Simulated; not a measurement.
# Mn2C3O5, PBE: a self-consistent calculation at fixed positions

Program: an electronic-structure code (development build), plane waves with its own PAW datasets. The cell is a crystal's, with a point defect. It was generated, and needn't be a real material.

## Input

Lengths are in Å, energies in eV and positions fractional. Keys for the starting density, mixing and convergence are left out.

```yaml
crystal:
  lattice:
    - [4.837008, 0.082189, -0.043226]
    - [-2.347326, 4.027048, 0.020484]
    - [-0.094671, -2.713515, 5.290069]
  atoms:
    - { symbol: Mn, position: [0.003751, 0.997624, 0.986845] }
    - { symbol: Mn, position: [0.495568, 0.989545, 0.489597] }
    - { symbol: C, position: [0.249242, 0.501573, 0.749348] }
    - { symbol: C, position: [0.74383, 0.489017, 0.255869] }
    - { symbol: O, position: [0.532567, 0.530988, 0.756995] }
    - { symbol: O, position: [0.238317, 0.74598, 0.737283] }
    - { symbol: O, position: [0.97388, 0.250398, 0.756923] }
    - { symbol: O, position: [0.488292, 0.507992, 0.236717] }
    - { symbol: C, position: [0.737257, 0.201007, 0.249398] }
    - { symbol: O, position: [0.013524, 0.791548, 0.269064] }
kpoints:
  mp_grid: { grid: [5, 5, 4], shift: [0.0, 0.0, 0.5] }
magnetization:
  spin_polarized: false
scf:
  occupations: { method: fermi_dirac, width: 0.0218 }
  lower_state_search: "off"
hamiltonian:
  pseudopotentials: { kind: paw }
  xc: pbe
basis:
  ecutwfc: 420
```

## Result

- Free energy: -11378.6537 eV per cell, -1137.8654 eV per atom (its zero depends on the PAW datasets)
- Energy extrapolated to zero smearing: -11378.6396 eV per cell
- Valence electrons: 72
- k-points at the start of the run: 50
- Spin: not polarised

Electrons near each atom are the smooth valence density's integral over a sphere (radii in Å: Mn 1.40, C 1.06, O 0.95). The spheres may overlap, only waves up to 11 Å⁻¹ are summed, and the values aren't ionic charges.

| Atom | Electrons |
|---|---|
| Mn 1 | 14.16 |
| Mn 2 | 14.21 |
| C 3 | 6.26 |
| C 4 | 5.55 |
| O 5 | 5.90 |
| O 6 | 6.10 |
| O 7 | 5.92 |
| O 8 | 5.91 |
| C 9 | 4.10 |
| O 10 | 5.82 |

Long-wave Fourier components of the smooth valence density, as its integral over the cell times exp(-iG·r), in electrons:

| h k l | d, Å | Re | Im |
|---|---|---|---|
| 0 0 1 | 5.289 | -0.28 | 2.15 |
| 1 0 0 | 4.062 | 0.07 | -1.44 |
| 1 -1 0 | 3.979 | 1.97 | 1.02 |
| 0 1 -1 | 3.939 | -1.71 | 0.36 |
| 1 0 -1 | 3.750 | 11.7 | -1.99 |
| 0 1 0 | 3.619 | 10.2 | 3.91 |
| 1 -1 1 | 3.616 | 10.7 | -1.83 |
| 1 -1 -1 | 2.870 | 31.7 | 2.07 |
| 1 0 1 | 2.868 | 27.4 | 2.56 |
| 0 1 -2 | 2.840 | 30.2 | -5.47 |
| 0 0 2 | 2.644 | -6.77 | 3.31 |
| 1 0 -2 | 2.555 | 0.72 | -1.04 |
| 0 1 1 | 2.502 | 0.58 | -2.84 |
| 1 -1 2 | 2.490 | -1.04 | -0.05 |

This state isn't known to be the ground state.
